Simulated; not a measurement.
# Pt4Cd4P4, PBE: a self-consistent calculation at fixed positions

Program: an electronic-structure code (development build), plane waves with its own PAW datasets. The cell is a known structure type with other elements put in, then strained and with its atoms displaced. It was generated, and needn't be a real material.

## Input

Lengths are in Å, energies in eV and positions fractional. Keys for the starting density, mixing and convergence are left out.

```yaml
crystal:
  lattice:
    - [7.064131, -0.04219, 0.044908]
    - [-0.024953, 4.210087, 0.022952]
    - [0.051324, 0.044351, 7.765046]
  atoms:
    - { symbol: Pt, position: [0.123877, 0.268549, 0.054347] }
    - { symbol: Pt, position: [0.366595, 0.802409, 0.580847] }
    - { symbol: Pt, position: [0.635868, 0.247016, 0.439456] }
    - { symbol: Pt, position: [0.851455, 0.776083, 0.934731] }
    - { symbol: Cd, position: [0.009359, 0.213993, 0.662384] }
    - { symbol: Cd, position: [0.461169, 0.786995, 0.172775] }
    - { symbol: Cd, position: [0.503823, 0.242463, 0.815124] }
    - { symbol: Cd, position: [0.965597, 0.749324, 0.310375] }
    - { symbol: P, position: [0.261848, 0.220045, 0.360414] }
    - { symbol: P, position: [0.215087, 0.746071, 0.882078] }
    - { symbol: P, position: [0.777834, 0.216555, 0.109669] }
    - { symbol: P, position: [0.726791, 0.744731, 0.630873] }
kpoints:
  mp_grid: { grid: [3, 4, 3], shift: [0.5, 0.0, 0.0] }
magnetization:
  spin_polarized: false
scf:
  occupations: { method: fermi_dirac }
  lower_state_search: "off"
hamiltonian:
  pseudopotentials: { kind: paw }
  xc: pbe
total_charge: 2
basis:
  ecutwfc: 420
```

## Result

- Free energy: -86160.3471 eV per cell, -7180.0289 eV per atom (its zero depends on the PAW datasets)
- Energy extrapolated to zero smearing: -86160.2235 eV per cell
- Valence electrons: 170
- k-points at the start of the run: 19
- Spin: not polarised

Electrons near each atom are the smooth valence density's integral over a sphere (radii in Å: Pt 1.40, Cd 1.40, P 1.39). The spheres may overlap, only waves up to 11 Å⁻¹ are summed, and the values aren't ionic charges.

| Atom | Electrons |
|---|---|
| Pt 1 | 16.85 |
| Pt 2 | 16.76 |
| Pt 3 | 16.69 |
| Pt 4 | 16.86 |
| Cd 5 | 18.51 |
| Cd 6 | 18.51 |
| Cd 7 | 18.54 |
| Cd 8 | 18.52 |
| P 9 | 4.22 |
| P 10 | 4.35 |
| P 11 | 4.41 |
| P 12 | 4.30 |

Long-wave Fourier components of the smooth valence density, as its integral over the cell times exp(-iG·r), in electrons:

| h k l | d, Å | Re | Im |
|---|---|---|---|
| 0 0 1 | 7.764 | 1.17 | 2.15 |
| 1 0 0 | 7.063 | 0.46 | 0.68 |
| 1 0 1 | 5.259 | 8.84 | -5.51 |
| 1 0 -1 | 5.191 | 7.14 | 1.08 |
| 0 1 0 | 4.210 | 14.3 | -0.75 |
| 0 0 2 | 3.882 | -1.93 | -5.43 |
| 0 1 1 | 3.718 | 23.8 | 6.80 |
| 0 1 -1 | 3.683 | -29.8 | 0.70 |
| 1 -1 0 | 3.635 | -2.75 | -0.77 |
| 1 1 0 | 3.597 | -4.06 | -1.55 |
| 2 0 0 | 3.532 | 40.7 | 9.71 |
| 1 0 2 | 3.421 | -21.2 | 1.61 |
| 1 0 -2 | 3.384 | 26.6 | 2.88 |
| 1 -1 -1 | 3.296 | 21.8 | 0.41 |

This state isn't known to be the ground state.
